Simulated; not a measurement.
# Be6Pt2, r2SCAN: a self-consistent calculation at fixed positions

Program: an electronic-structure code (development build), plane waves with its own PAW datasets. The cell is a known structure type with other elements put in, at an estimated volume. It was generated, and needn't be a real material.

## Input

Lengths are in Å, energies in eV and positions fractional. Keys for the starting density, mixing and convergence are left out.

```yaml
crystal:
  lattice:
    - [4.287428, 0.0, 0.0]
    - [0.0, 4.287428, 0.0]
    - [0.0, 0.0, 4.287428]
  atoms:
    - { symbol: Be, position: [0.25, 0.0, 0.5] }
    - { symbol: Be, position: [0.5, 0.75, 0.0] }
    - { symbol: Be, position: [0.75, 0.0, 0.5] }
    - { symbol: Be, position: [0.5, 0.25, 0.0] }
    - { symbol: Be, position: [0.0, 0.5, 0.75] }
    - { symbol: Be, position: [0.0, 0.5, 0.25] }
    - { symbol: Pt, position: [0.0, 0.0, 0.0] }
    - { symbol: Pt, position: [0.5, 0.5, 0.5] }
kpoints:
  mp_grid: { grid: [4, 4, 4], shift: [0.5, 0.5, 0.5] }
magnetization:
  spin_polarized: false
scf:
  occupations: { method: fermi_dirac, width: 0.0128 }
  lower_state_search: "off"
hamiltonian:
  pseudopotentials: { kind: paw }
  xc: r2scan
basis:
  ecutwfc: 500
```

## Result

- Free energy: -25636.8131 eV per cell, -3204.6016 eV per atom (its zero depends on the PAW datasets)
- Energy extrapolated to zero smearing: -25636.8100 eV per cell
- Valence electrons: 48
- k-points at the start of the run: 4
- Spin: not polarised

Electrons near each atom are the smooth valence density's integral over a sphere (radii in Å: Be 1.31, Pt 1.40). The spheres may overlap, only waves up to 11 Å⁻¹ are summed, and the values aren't ionic charges.

| Atom | Electrons |
|---|---|
| Be 1 | 2.34 |
| Be 2 | 2.34 |
| Be 3 | 2.34 |
| Be 4 | 2.34 |
| Be 5 | 2.34 |
| Be 6 | 2.34 |
| Pt 7 | 17.45 |
| Pt 8 | 17.45 |

Long-wave Fourier components of the smooth valence density, as its integral over the cell times exp(-iG·r), in electrons:

| h k l | d, Å | Re | Im |
|---|---|---|---|
| 0 1 1 | 3.032 | 20.7 | 0.00 |
| 0 1 -1 | 3.032 | 20.7 | 0.00 |
| 1 0 1 | 3.032 | 20.7 | 0.00 |
| 1 0 -1 | 3.032 | 20.7 | 0.00 |
| 1 1 0 | 3.032 | 20.7 | 0.00 |
| 1 -1 0 | 3.032 | 20.7 | 0.00 |
| 0 0 2 | 2.144 | 14.5 | 0.00 |
| 0 2 0 | 2.144 | 14.5 | 0.00 |
| 2 0 0 | 2.144 | 14.5 | 0.00 |
| 1 1 2 | 1.750 | 9.57 | 0.00 |
| 1 1 -2 | 1.750 | 9.57 | 0.00 |
| 1 2 1 | 1.750 | 9.57 | 0.00 |
| 1 2 -1 | 1.750 | 9.57 | 0.00 |
| 1 -2 1 | 1.750 | 9.57 | 0.00 |

This state isn't known to be the ground state.
